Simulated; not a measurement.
# Ce2H2Ge2Co2, r2SCAN: a self-consistent calculation at fixed positions

Program: an electronic-structure code (development build), plane waves with its own PAW datasets. The cell matches entry 1533358 of the Crystallography Open Database, at 0.977 times its volume per atom.

## Input

Lengths are in Å, energies in eV and positions fractional. Keys for the starting density, mixing and convergence are left out.

```yaml
crystal:
  lattice:
    - [4.009349, 0.0, 0.0]
    - [0.0, 4.009349, 0.0]
    - [0.0, 0.0, 7.676316]
  atoms:
    - { symbol: Ce, position: [0.25, 0.25, 0.6709] }
    - { symbol: Ce, position: [0.75, 0.75, 0.3291] }
    - { symbol: H, position: [0.25, 0.75, 0.5] }
    - { symbol: H, position: [0.75, 0.25, 0.5] }
    - { symbol: Ge, position: [0.25, 0.25, 0.1643] }
    - { symbol: Ge, position: [0.75, 0.75, 0.8357] }
    - { symbol: Co, position: [0.75, 0.25, 0.0] }
    - { symbol: Co, position: [0.25, 0.75, 0.0] }
kpoints:
  mp_grid: { grid: [5, 5, 3], shift: [0.0, 0.0, 0.5] }
magnetization:
  spin_polarized: false
scf:
  occupations: { method: gaussian, width: 0.2121 }
  lower_state_search: standard
hamiltonian:
  pseudopotentials: { kind: paw }
  xc: r2scan
basis:
  ecutwfc: 500
```

## Result

- Free energy: -32084.9208 eV per cell, -4010.6151 eV per atom (its zero depends on the PAW datasets)
- Energy extrapolated to zero smearing: -32084.8350 eV per cell
- Valence electrons: 88
- k-points at the start of the run: 12
- Spin: not polarised

Electrons near each atom are the smooth valence density's integral over a sphere (radii in Å: Ce 1.40, H 0.66, Ge 1.40, Co 1.39). The spheres may overlap, only waves up to 11 Å⁻¹ are summed, and the values aren't ionic charges.

| Atom | Electrons |
|---|---|
| Ce 1 | 9.27 |
| Ce 2 | 9.27 |
| H 3 | 0.68 |
| H 4 | 0.68 |
| Ge 5 | 13.26 |
| Ge 6 | 13.26 |
| Co 7 | 16.83 |
| Co 8 | 16.83 |

Long-wave Fourier components of the smooth valence density, as its integral over the cell times exp(-iG·r), in electrons:

| h k l | d, Å | Re | Im |
|---|---|---|---|
| 0 0 1 | 7.676 | 34.2 | 0.00 |
| 0 0 2 | 3.838 | 12.2 | 0.00 |
| 0 1 1 | 3.554 | -7.99 | 0.00 |
| 0 1 -1 | 3.554 | 7.99 | 0.00 |
| 1 0 1 | 3.554 | -7.99 | 0.00 |
| 1 0 -1 | 3.554 | 7.99 | 0.00 |
| 1 1 0 | 2.835 | -0.88 | 0.00 |
| 1 -1 0 | 2.835 | 0.88 | 0.00 |
| 0 1 2 | 2.772 | -22.7 | 0.00 |
| 0 1 -2 | 2.772 | 22.7 | 0.00 |
| 1 0 2 | 2.772 | -22.7 | 0.00 |
| 1 0 -2 | 2.772 | 22.7 | 0.00 |
| 1 1 1 | 2.659 | 16.5 | 0.00 |
| 1 1 -1 | 2.659 | 16.5 | 0.00 |

This state isn't known to be the ground state.
